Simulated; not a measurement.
# YbP2O8, a composed functional: a self-consistent calculation at fixed positions

Program: an electronic-structure code (development build), plane waves with its own PAW datasets. The cell is a crystal's, with a point defect. It was generated, and needn't be a real material.

## Input

Lengths are in Å, energies in eV and positions fractional. Keys for the starting density, mixing and convergence are left out.

```yaml
crystal:
  lattice:
    - [-3.270939, 3.750904, 3.021268]
    - [3.485385, -3.628799, 3.126698]
    - [3.202757, 3.560617, -2.881855]
  atoms:
    - { symbol: Yb, position: [0.857689, 0.120469, 0.741369] }
    - { symbol: P, position: [0.646758, 0.392089, 0.259007] }
    - { symbol: P, position: [0.385251, 0.636454, 0.764002] }
    - { symbol: O, position: [0.282081, 0.206509, 0.089037] }
    - { symbol: O, position: [0.211288, 0.636965, 0.938232] }
    - { symbol: O, position: [0.652813, 0.187448, 0.423667] }
    - { symbol: O, position: [0.236265, 0.296289, 0.593168] }
    - { symbol: O, position: [0.70924, 0.791615, 0.922589] }
    - { symbol: O, position: [0.77785, 0.724641, 0.434757] }
    - { symbol: O, position: [0.346546, 0.777522, 0.573413] }
    - { symbol: O, position: [0.78789, 0.374673, 0.086189] }
kpoints:
  mp_grid: { grid: [4, 4, 4], shift: [0.0, 0.5, 0.0] }
magnetization:
  spin_polarized: false
scf:
  occupations: { method: gaussian, width: 0.0693 }
  lower_state_search: "off"
hamiltonian:
  pseudopotentials: { kind: paw }
  xc: { exchange: slater, correlation: pbe }
basis:
  ecutwfc: 420
```

## Result

- Free energy: -19276.0378 eV per cell, -1752.3671 eV per atom (its zero depends on the PAW datasets)
- Energy extrapolated to zero smearing: -19276.0113 eV per cell
- Valence electrons: 82
- k-points at the start of the run: 32
- Spin: not polarised

Electrons near each atom are the smooth valence density's integral over a sphere (radii in Å: Yb 1.40, P 1.39, O 0.95). The spheres may overlap, only waves up to 11 Å⁻¹ are summed, and the values aren't ionic charges.

| Atom | Electrons |
|---|---|
| Yb 1 | 22.01 |
| P 2 | 8.56 |
| P 3 | 9.06 |
| O 4 | 5.42 |
| O 5 | 5.68 |
| O 6 | 5.52 |
| O 7 | 5.59 |
| O 8 | 5.66 |
| O 9 | 5.68 |
| O 10 | 5.61 |
| O 11 | 5.96 |

Long-wave Fourier components of the smooth valence density, as its integral over the cell times exp(-iG·r), in electrons:

| h k l | d, Å | Re | Im |
|---|---|---|---|
| 1 -1 0 | 4.982 | -1.79 | 21.2 |
| 0 0 1 | 4.875 | -1.07 | 19.6 |
| 1 0 0 | 4.793 | 3.85 | 15.8 |
| 0 1 0 | 4.687 | 6.37 | -12.3 |
| 0 1 -1 | 4.607 | -6.71 | -13.2 |
| 1 0 -1 | 4.362 | 6.37 | -12.9 |
| 1 -1 1 | 3.653 | -29.7 | -1.80 |
| 1 -1 -1 | 3.337 | 28.0 | -1.21 |
| 1 1 -1 | 3.066 | 2.02 | -17.5 |
| 1 0 1 | 2.903 | -0.65 | 8.31 |
| 2 -1 0 | 2.861 | -3.68 | 7.62 |
| 1 -2 1 | 2.860 | 2.83 | -11.6 |
| 0 1 1 | 2.794 | -1.89 | 11.5 |
| 1 -2 0 | 2.794 | -0.24 | 10.6 |

This state isn't known to be the ground state.
